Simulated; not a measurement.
# Sr2Cr2O6, r2SCAN: a self-consistent calculation at fixed positions

Program: an electronic-structure code (development build), plane waves with its own PAW datasets. The cell is a known structure type with other elements put in, at an estimated volume. It was generated, and needn't be a real material.

## Input

Lengths are in Å, energies in eV and positions fractional. Keys for the starting density, mixing and convergence are left out.

```yaml
crystal:
  lattice:
    - [-3.80784905, 2.70509924, 2.71130244]
    - [0.0, -2.70509924, 2.71130244]
    - [-3.80784905, -2.70509924, -2.71130244]
  atoms:
    - { symbol: Sr, position: [0.0, 0.0, 0.0] }
    - { symbol: Sr, position: [0.5, 0.0, 0.5] }
    - { symbol: Cr, position: [0.005, 0.51, 0.495], spin: 3.0 }
    - { symbol: Cr, position: [0.505, 0.51, 0.995], spin: -3.0 }
    - { symbol: O, position: [0.245, 0.49, 0.755] }
    - { symbol: O, position: [0.745, 0.49, 0.255] }
    - { symbol: O, position: [0.495, 0.984, 0.005] }
    - { symbol: O, position: [0.995, 0.984, 0.505] }
    - { symbol: O, position: [0.242, 0.49, 0.258] }
    - { symbol: O, position: [0.742, 0.49, 0.758] }
kpoints:
  mp_grid: { grid: [4, 5, 4], shift: [0.0, 0.5, 0.0] }
magnetization:
  spin_polarized: true
scf:
  occupations: { method: gaussian, width: 0.1517 }
hamiltonian:
  pseudopotentials: { kind: paw }
  xc: r2scan
basis:
  ecutwfc: 500
```

## Result

- Free energy: -17298.1796 eV per cell, -1729.8180 eV per atom (its zero depends on the PAW datasets)
- Energy extrapolated to zero smearing: -17298.1344 eV per cell
- Valence electrons: 84
- k-points at the start of the run: 27
- Spin: collinear
- Total spin moment of the cell: about 0.0 μB

Electrons near each atom are the smooth valence density's integral over a sphere (radii in Å: Sr 1.40, Cr 1.40, O 0.95). The spheres may overlap, only waves up to 11 Å⁻¹ are summed, and the values aren't ionic charges. The spin moments are the program's own, from other spheres that don't overlap.

| Atom | Electrons | Spin moment, μB |
|---|---|---|
| Sr 1 | 8.08 | 0.00 |
| Sr 2 | 8.08 | 0.00 |
| Cr 3 | 14.77 | 1.56 |
| Cr 4 | 14.77 | -1.56 |
| O 5 | 5.77 | 0.00 |
| O 6 | 5.77 | 0.00 |
| O 7 | 5.76 | 0.06 |
| O 8 | 5.76 | -0.06 |
| O 9 | 5.77 | 0.02 |
| O 10 | 5.77 | -0.02 |

Long-wave Fourier components of the smooth valence density, as the integral over the cell of the density times exp(-iG·r), in electrons:

| h k l | d, Å | Re | Im |
|---|---|---|---|
| 0 1 0 | 3.830 | -19.3 | 1.08 |
| 1 0 -1 | 3.830 | -19.2 | 1.08 |
| 1 0 1 | 3.808 | -19.2 | 0.00 |
| 1 1 -1 | 2.711 | 16.9 | -3.91 |
| 1 -1 -1 | 2.705 | 16.8 | 0.00 |
| 0 0 2 | 2.700 | 16.7 | 1.96 |
| 1 1 1 | 2.700 | 16.8 | -1.96 |
| 1 -1 1 | 2.700 | 16.8 | 1.96 |
| 2 0 0 | 2.700 | 16.7 | -1.96 |
| 0 1 -2 | 2.209 | 11.9 | 5.02 |
| 2 1 0 | 2.209 | 11.9 | 5.02 |
| 0 1 2 | 2.205 | 12.0 | 0.00 |
| 2 -1 0 | 2.205 | 12.0 | 0.00 |
| 0 2 0 | 1.915 | 33.3 | 1.03 |

This state isn't known to be the ground state.
